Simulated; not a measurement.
# Y4Sn2S10, r2SCAN: a self-consistent calculation at fixed positions

Program: an electronic-structure code (development build), plane waves with its own PAW datasets. The cell is a known structure type with other elements put in, at an estimated volume. It was generated, and needn't be a real material.

## Input

Lengths are in Å, energies in eV and positions fractional. Keys for the starting density, mixing and convergence are left out.

```yaml
crystal:
  lattice:
    - [7.58454, 0.0, 0.0]
    - [0.0, 11.073252, 0.0]
    - [0.0, 0.0, 3.74833]
  atoms:
    - { symbol: "Y", position: [0.46231, 0.17255, 0.5] }
    - { symbol: "Y", position: [0.53769, 0.82745, 0.5] }
    - { symbol: "Y", position: [0.96231, 0.32745, 0.5] }
    - { symbol: "Y", position: [0.03769, 0.67255, 0.5] }
    - { symbol: Sn, position: [0.0, 0.0, 0.0] }
    - { symbol: Sn, position: [0.5, 0.5, 0.0] }
    - { symbol: S, position: [0.827, 0.09066, 0.5] }
    - { symbol: S, position: [0.173, 0.90934, 0.5] }
    - { symbol: S, position: [0.327, 0.40934, 0.5] }
    - { symbol: S, position: [0.673, 0.59066, 0.5] }
    - { symbol: S, position: [0.1701, 0.19536, 0.0] }
    - { symbol: S, position: [0.8299, 0.80464, 0.0] }
    - { symbol: S, position: [0.6701, 0.30464, 0.0] }
    - { symbol: S, position: [0.3299, 0.69536, 0.0] }
    - { symbol: S, position: [0.5, 0.0, 0.0] }
    - { symbol: S, position: [0.0, 0.5, 0.0] }
kpoints:
  mp_grid: { grid: [3, 2, 5], shift: [0.0, 0.0, 0.0] }
magnetization:
  spin_polarized: false
scf:
  occupations: { method: fermi_dirac }
  lower_state_search: "off"
hamiltonian:
  pseudopotentials: { kind: paw }
  xc: r2scan
basis:
  ecutwfc: 500
```

## Result

- Free energy: -36600.6805 eV per cell, -2287.5425 eV per atom (its zero depends on the PAW datasets)
- Energy extrapolated to zero smearing: -36600.6762 eV per cell
- Valence electrons: 132
- k-points at the start of the run: 12
- Spin: not polarised

Electrons near each atom are the smooth valence density's integral over a sphere (radii in Å: Y 1.40, Sn 1.40, S 1.32). The spheres may overlap, only waves up to 11 Å⁻¹ are summed, and the values aren't ionic charges.

| Atom | Electrons |
|---|---|
| Y 1 | 8.81 |
| Y 2 | 8.81 |
| Y 3 | 8.81 |
| Y 4 | 8.81 |
| Sn 5 | 12.35 |
| Sn 6 | 12.35 |
| S 7 | 5.48 |
| S 8 | 5.48 |
| S 9 | 5.48 |
| S 10 | 5.48 |
| S 11 | 5.46 |
| S 12 | 5.46 |
| S 13 | 5.46 |
| S 14 | 5.46 |
| S 15 | 5.54 |
| S 16 | 5.54 |

Long-wave Fourier components of the smooth valence density, as its integral over the cell times exp(-iG·r), in electrons:

| h k l | d, Å | Re | Im |
|---|---|---|---|
| 1 1 0 | 6.257 | 8.78 | 0.00 |
| 1 -1 0 | 6.257 | 8.78 | 0.00 |
| 0 2 0 | 5.537 | 7.02 | 0.00 |
| 1 2 0 | 4.472 | -1.54 | 0.00 |
| 1 -2 0 | 4.472 | 1.54 | 0.00 |
| 2 0 0 | 3.792 | 33.8 | 0.00 |
| 0 0 1 | 3.748 | 0.45 | 0.00 |
| 2 1 0 | 3.588 | 5.13 | 0.00 |
| 2 -1 0 | 3.588 | -5.13 | 0.00 |
| 1 3 0 | 3.319 | 27.4 | 0.00 |
| 1 -3 0 | 3.319 | 27.4 | 0.00 |
| 1 1 1 | 3.216 | 18.4 | 0.00 |
| 1 1 -1 | 3.216 | 18.4 | 0.00 |
| 1 -1 1 | 3.216 | 18.4 | 0.00 |

This state isn't known to be the ground state.
